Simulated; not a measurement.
# Cu4Cl4O2, PBE +U: a self-consistent calculation at fixed positions

Program: an electronic-structure code (development build), plane waves with its own PAW datasets. The cell is strained, with displaced atoms. It was generated, and needn't be a real material.

## Input

Lengths are in Å, energies in eV and positions fractional. Keys for the starting density, mixing and convergence are left out.

```yaml
crystal:
  lattice:
    - [-3.653245, 4.744766, 0.014395]
    - [3.665692, 0.024237, 4.824854]
    - [3.667296, 4.755702, 0.022744]
  atoms:
    - { symbol: Cu, position: [0.463552, 0.978419, 0.52964], spin: 1.0 }
    - { symbol: Cu, position: [0.483126, 0.984556, 0.075813], spin: 1.0 }
    - { symbol: Cu, position: [0.982577, 0.526932, 0.510506], spin: 1.0 }
    - { symbol: Cu, position: [0.488623, 0.499912, 0.504363], spin: 1.0 }
    - { symbol: Cl, position: [0.362056, 0.679704, 0.925821] }
    - { symbol: Cl, position: [0.903786, 0.850617, 0.348411] }
    - { symbol: Cl, position: [0.661514, 0.337956, 0.104099] }
    - { symbol: Cl, position: [0.058433, 0.133117, 0.706689] }
    - { symbol: O, position: [0.573441, 0.229229, 0.632038] }
    - { symbol: O, position: [0.400863, 0.776984, 0.359384] }
kpoints:
  mp_grid: { grid: [4, 4, 4], shift: [0.0, 0.0, 0.5] }
magnetization:
  spin_polarized: true
scf:
  occupations: { method: gaussian, width: 0.0717 }
hamiltonian:
  pseudopotentials: { kind: paw }
  xc: pbe
  hubbard: { projectors: atomic, sites: [{ species: Cu, l: d, u_eff: 2.62 }] }
basis:
  ecutwfc: 420
```

## Result

- Free energy: -31948.6261 eV per cell, -3194.8626 eV per atom (its zero depends on the PAW datasets)
- Energy extrapolated to zero smearing: -31948.6230 eV per cell
- Valence electrons: 116
- k-points at the start of the run: 32
- Spin: collinear
- Total spin moment of the cell: about 0.0 μB

Electrons near each atom are the smooth valence density's integral over a sphere (radii in Å: Cu 1.40, Cl 1.28, O 0.95). The spheres may overlap, only waves up to 11 Å⁻¹ are summed, and the values aren't ionic charges. The spin moments are the program's own, from other spheres that don't overlap.

| Atom | Electrons | Spin moment, μB |
|---|---|---|
| Cu 1 | 19.40 | 0.32 |
| Cu 2 | 20.25 | 0.31 |
| Cu 3 | 18.54 | -0.30 |
| Cu 4 | 19.11 | -0.36 |
| Cl 5 | 6.29 | 0.10 |
| Cl 6 | 6.32 | -0.09 |
| Cl 7 | 6.32 | 0.10 |
| Cl 8 | 6.20 | -0.12 |
| O 9 | 5.63 | -0.07 |
| O 10 | 6.06 | 0.03 |

Long-wave Fourier components of the smooth valence density, as its integral over the cell times exp(-iG·r), in electrons:

| h k l | d, Å | Re | Im |
|---|---|---|---|
| 0 1 1 | 4.989 | 34.5 | -8.87 |
| 1 0 0 | 4.971 | -39.3 | -4.09 |
| 0 0 1 | 4.960 | -37.9 | -3.23 |
| 1 -1 0 | 4.957 | -34.6 | -5.11 |
| 0 1 0 | 4.821 | 3.25 | 7.26 |
| 1 0 1 | 4.750 | 2.63 | 7.01 |
| 1 -1 -1 | 3.660 | -0.56 | 0.63 |
| 1 1 1 | 3.397 | 5.10 | 1.76 |
| 1 -1 1 | 3.370 | -2.21 | 10.6 |
| 1 -2 -1 | 2.918 | 4.42 | -8.20 |
| 1 0 -1 | 2.912 | -1.84 | -4.44 |
| 0 1 2 | 2.904 | -26.2 | -5.90 |
| 2 -1 0 | 2.895 | 21.3 | 0.79 |
| 0 2 1 | 2.820 | -14.3 | 0.38 |

This state isn't known to be the ground state.
